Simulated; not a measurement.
# Rb2Cl6V2, PBE: a self-consistent calculation at fixed positions

Program: an electronic-structure code (development build), plane waves with its own PAW datasets. The cell matches entry 1530068 of the Crystallography Open Database, at 0.972 times its volume per atom.

## Input

Lengths are in Å, energies in eV and positions fractional. Keys for the starting density, mixing and convergence are left out.

```yaml
crystal:
  lattice:
    - [6.984887, 0.0, 0.0]
    - [-3.492443, 6.049094, 0.0]
    - [0.0, 0.0, 5.928882]
  atoms:
    - { symbol: Rb, position: [0.3333, 0.6667, 0.75] }
    - { symbol: Rb, position: [0.6666, 0.3333, 0.25] }
    - { symbol: Cl, position: [0.164, 0.328, 0.25] }
    - { symbol: Cl, position: [0.836, 0.164, 0.75] }
    - { symbol: Cl, position: [0.672, 0.836, 0.25] }
    - { symbol: Cl, position: [0.836, 0.672, 0.75] }
    - { symbol: Cl, position: [0.164, 0.836, 0.25] }
    - { symbol: Cl, position: [0.328, 0.164, 0.75] }
    - { symbol: V, position: [0.0, 0.0, 0.0] }
    - { symbol: V, position: [0.0, 0.0, 0.5] }
kpoints:
  mp_grid: { grid: [3, 3, 3], shift: [0.0, 0.0, 0.0] }
magnetization:
  spin_polarized: false
scf:
  occupations: { method: fermi_dirac }
  lower_state_search: "off"
hamiltonian:
  pseudopotentials: { kind: paw }
  xc: pbe
basis:
  ecutwfc: 420
```

## Result

- Free energy: -18849.7494 eV per cell, -1884.9749 eV per atom (its zero depends on the PAW datasets)
- Energy extrapolated to zero smearing: -18849.4866 eV per cell
- Valence electrons: 86
- k-points at the start of the run: 8
- Spin: not polarised

Electrons near each atom are the smooth valence density's integral over a sphere (radii in Å: Rb 1.40, Cl 1.28, V 1.40). The spheres may overlap, only waves up to 11 Å⁻¹ are summed, and the values aren't ionic charges.

| Atom | Electrons |
|---|---|
| Rb 1 | 7.45 |
| Rb 2 | 7.45 |
| Cl 3 | 6.26 |
| Cl 4 | 6.26 |
| Cl 5 | 6.26 |
| Cl 6 | 6.26 |
| Cl 7 | 6.26 |
| Cl 8 | 6.26 |
| V 9 | 12.08 |
| V 10 | 12.08 |

Long-wave Fourier components of the smooth valence density, as its integral over the cell times exp(-iG·r), in electrons:

| h k l | d, Å | Re | Im |
|---|---|---|---|
| 0 1 0 | 6.049 | 22.3 | 0.00 |
| 1 0 0 | 6.049 | 22.3 | 0.00 |
| 1 -1 0 | 6.049 | 22.3 | 0.00 |
| 0 1 1 | 4.234 | -1.75 | 0.00 |
| 0 1 -1 | 4.234 | 1.75 | 0.00 |
| 1 0 1 | 4.234 | 1.75 | 0.00 |
| 1 0 -1 | 4.234 | -1.75 | 0.00 |
| 1 -1 1 | 4.234 | -1.75 | 0.00 |
| 1 -1 -1 | 4.234 | 1.75 | 0.00 |
| 1 1 0 | 3.492 | 19.7 | 0.00 |
| 1 -2 0 | 3.492 | 19.7 | 0.00 |
| 2 -1 0 | 3.492 | 19.7 | 0.01 |
| 0 2 0 | 3.025 | 1.95 | 0.00 |
| 2 0 0 | 3.025 | 1.95 | 0.00 |

This state isn't known to be the ground state.
